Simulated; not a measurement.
# S2Ni2O2, PBE +U: a self-consistent calculation at fixed positions

Program: an electronic-structure code (development build), plane waves with its own PAW datasets. The cell is a known structure type with other elements put in, then strained and with its atoms displaced. It was generated, and needn't be a real material.

## Input

Lengths are in Å, energies in eV and positions fractional. Keys for the starting density, mixing and convergence are left out.

```yaml
crystal:
  lattice:
    - [3.445131, -0.025476, -0.016636]
    - [-0.025476, 3.322777, -0.039652]
    - [-0.03042, -0.072507, 6.213061]
  atoms:
    - { symbol: S, position: [0.246951, 0.246904, 0.167629] }
    - { symbol: S, position: [0.73255, 0.743792, 0.823601] }
    - { symbol: Ni, position: [0.256574, 0.260907, 0.637903] }
    - { symbol: Ni, position: [0.753009, 0.732302, 0.368721] }
    - { symbol: O, position: [0.748971, 0.241107, 0.005856] }
    - { symbol: O, position: [0.243856, 0.73662, 0.004097] }
kpoints:
  mp_grid: { grid: [5, 5, 3], shift: [0.0, 0.0, 0.0] }
magnetization:
  spin_polarized: true
scf:
  occupations: { method: cold, width: 0.0304 }
hamiltonian:
  pseudopotentials: { kind: paw }
  xc: pbe
  hubbard:
    projectors: all-electron-ortho-atomic
    sites: [{ species: Ni, l: d, u_eff: 1.39 }]
basis:
  ecutwfc: 420
```

## Result

- Free energy: -14606.3083 eV per cell, -2434.3847 eV per atom (its zero depends on the PAW datasets)
- Energy extrapolated to zero smearing: -14606.3083 eV per cell
- Valence electrons: 60
- k-points at the start of the run: 38
- Spin: collinear, with every site's spin moment under 0.01 μB

Electrons near each atom are the smooth valence density's integral over a sphere (radii in Å: S 1.32, Ni 1.38, O 0.95). The spheres may overlap, only waves up to 11 Å⁻¹ are summed, and the values aren't ionic charges.

| Atom | Electrons |
|---|---|
| S 1 | 5.46 |
| S 2 | 5.35 |
| Ni 3 | 17.20 |
| Ni 4 | 17.18 |
| O 5 | 5.64 |
| O 6 | 5.65 |

Long-wave Fourier components of the smooth valence density, as its integral over the cell times exp(-iG·r), in electrons:

| h k l | d, Å | Re | Im |
|---|---|---|---|
| 0 0 1 | 6.212 | -6.62 | 0.27 |
| 1 0 0 | 3.445 | -0.46 | 0.03 |
| 0 1 0 | 3.322 | -2.76 | -0.03 |
| 0 0 2 | 3.106 | 2.51 | -0.54 |
| 1 0 -1 | 3.025 | -15.8 | 0.37 |
| 1 0 1 | 3.000 | 16.3 | -1.46 |
| 0 1 -1 | 2.959 | -14.4 | -0.77 |
| 0 1 1 | 2.901 | 17.3 | -0.22 |
| 1 -1 0 | 2.410 | 19.6 | -0.81 |
| 1 1 0 | 2.373 | -19.3 | 0.62 |
| 1 0 -2 | 2.318 | 25.7 | 0.28 |
| 0 1 -2 | 2.296 | 25.4 | 1.46 |
| 1 0 2 | 2.295 | -24.9 | 1.46 |
| 1 -1 1 | 2.254 | -22.3 | 1.79 |

This state isn't known to be the ground state.
